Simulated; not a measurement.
# ScGe, LDA with spin-orbit coupling: a self-consistent calculation at fixed positions

Program: an electronic-structure code (development build), plane waves with its own PAW datasets. The cell is a known structure type with other elements put in, at an estimated volume. It was generated, and needn't be a real material.

## Input

Lengths are in Å, energies in eV and positions fractional. Keys for the starting density, mixing and convergence are left out.

```yaml
crystal:
  lattice:
    - [0.0, 2.709759, 2.709759]
    - [2.709759, 0.0, 2.709759]
    - [2.709759, 2.709759, 0.0]
  atoms:
    - { symbol: Sc, position: [0.5, 0.5, 0.5] }
    - { symbol: Ge, position: [0.0, 0.0, 0.0] }
kpoints:
  mp_grid: { grid: [6, 6, 6], shift: [0.0, 0.0, 0.0] }
magnetization:
  noncollinear: true
  spin_orbit: true
scf:
  occupations: { method: fermi_dirac }
hamiltonian:
  pseudopotentials: { kind: paw_fr }
  xc: lda
basis:
  ecutwfc: 420
```

## Result

- Free energy: -6306.1899 eV per cell, -3153.0949 eV per atom (its zero depends on the PAW datasets)
- Energy extrapolated to zero smearing: -6306.1673 eV per cell
- Valence electrons: 25
- k-points at the start of the run: 16
- Spin: spinor wavefunctions, with every site's spin moment under 0.01 μB

Electrons near each atom are the smooth valence density's integral over a sphere (radii in Å: Sc 1.40, Ge 1.40). The spheres may overlap, only waves up to 11 Å⁻¹ are summed, and the values aren't ionic charges.

| Atom | Electrons |
|---|---|
| Sc 1 | 9.74 |
| Ge 2 | 13.11 |

Long-wave Fourier components of the smooth valence density, as the integral over the cell of the density times exp(-iG·r), in electrons:

| h k l | d, Å | Re | Im |
|---|---|---|---|
| 0 0 1 | 3.129 | 3.40 | 0.00 |
| 0 1 0 | 3.129 | 3.40 | 0.00 |
| 1 0 0 | 3.129 | 3.40 | 0.00 |
| 1 1 1 | 3.129 | 3.40 | 0.00 |
| 0 1 1 | 2.710 | 14.8 | 0.00 |
| 1 0 1 | 2.710 | 14.8 | 0.00 |
| 1 1 0 | 2.710 | 14.8 | 0.00 |
| 0 1 -1 | 1.916 | 10.9 | 0.00 |
| 1 0 -1 | 1.916 | 10.9 | 0.00 |
| 1 1 2 | 1.916 | 10.9 | 0.00 |
| 1 2 1 | 1.916 | 10.9 | 0.00 |
| 1 -1 0 | 1.916 | 10.9 | 0.00 |
| 2 1 1 | 1.916 | 10.9 | 0.00 |
| 0 1 2 | 1.634 | 3.16 | 0.00 |

This state isn't known to be the ground state.
